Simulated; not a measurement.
# Pb2CdAgBr2O2, a composed functional: a self-consistent calculation at fixed positions

Program: an electronic-structure code (development build), plane waves with its own PAW datasets. The cell is a crystal's, with a point defect. It was generated, and needn't be a real material.

## Input

Lengths are in Å, energies in eV and positions fractional. Keys for the starting density, mixing and convergence are left out.

```yaml
crystal:
  lattice:
    - [3.938565, -0.016876, -0.01809]
    - [-0.016876, 4.041749, 0.032422]
    - [-0.050303, 0.090157, 11.339115]
  atoms:
    - { symbol: Pb, position: [0.254445, 0.327067, 0.911269] }
    - { symbol: Pb, position: [0.733048, 0.722038, 0.097359] }
    - { symbol: Cd, position: [0.214863, 0.256956, 0.348458] }
    - { symbol: Ag, position: [0.773375, 0.768387, 0.65746] }
    - { symbol: Br, position: [0.235685, 0.203807, 0.574451] }
    - { symbol: Br, position: [0.717243, 0.736743, 0.390006] }
    - { symbol: O, position: [0.71638, 0.25624, 0.012151] }
    - { symbol: O, position: [0.224441, 0.721313, 0.982745] }
kpoints:
  mp_grid: { grid: [5, 5, 2], shift: [0.0, 0.0, 0.5] }
magnetization:
  spin_polarized: false
scf:
  occupations: { method: cold, width: 0.2858 }
  lower_state_search: "off"
hamiltonian:
  pseudopotentials: { kind: paw }
  xc: { exchange: rpbe, correlation: lyp }
total_charge: 1
basis:
  ecutwfc: 420
```

## Result

- Free energy: -46392.1857 eV per cell, -5799.0232 eV per atom (its zero depends on the PAW datasets)
- Energy extrapolated to zero smearing: -46392.1835 eV per cell
- Valence electrons: 92
- k-points at the start of the run: 25
- Spin: not polarised

Electrons near each atom are the smooth valence density's integral over a sphere (radii in Å: Pb 1.40, Cd 1.40, Ag 1.40, Br 1.40, O 0.95). The spheres may overlap, only waves up to 11 Å⁻¹ are summed, and the values aren't ionic charges.

| Atom | Electrons |
|---|---|
| Pb 1 | 12.47 |
| Pb 2 | 12.01 |
| Cd 3 | 18.57 |
| Ag 4 | 17.77 |
| Br 5 | 6.10 |
| Br 6 | 6.07 |
| O 7 | 5.70 |
| O 8 | 5.83 |

Long-wave Fourier components of the smooth valence density, as its integral over the cell times exp(-iG·r), in electrons:

| h k l | d, Å | Re | Im |
|---|---|---|---|
| 0 0 1 | 11.338 | 1.61 | -1.94 |
| 0 0 2 | 5.669 | 11.8 | 2.03 |
| 0 1 0 | 4.041 | -5.20 | 0.15 |
| 1 0 0 | 3.938 | 3.60 | -0.71 |
| 0 1 1 | 3.826 | -18.7 | 3.00 |
| 0 1 -1 | 3.788 | 4.23 | 0.36 |
| 0 0 3 | 3.779 | 36.4 | -0.55 |
| 1 0 -1 | 3.731 | 4.62 | 0.60 |
| 1 0 1 | 3.710 | -12.7 | 1.31 |
| 0 1 2 | 3.316 | 29.4 | -7.81 |
| 0 1 -2 | 3.266 | -35.2 | 2.68 |
| 1 0 -2 | 3.248 | -38.4 | -4.09 |
| 1 0 2 | 3.221 | 33.5 | -1.70 |
| 0 0 4 | 2.834 | -23.4 | 0.78 |

This state isn't known to be the ground state.
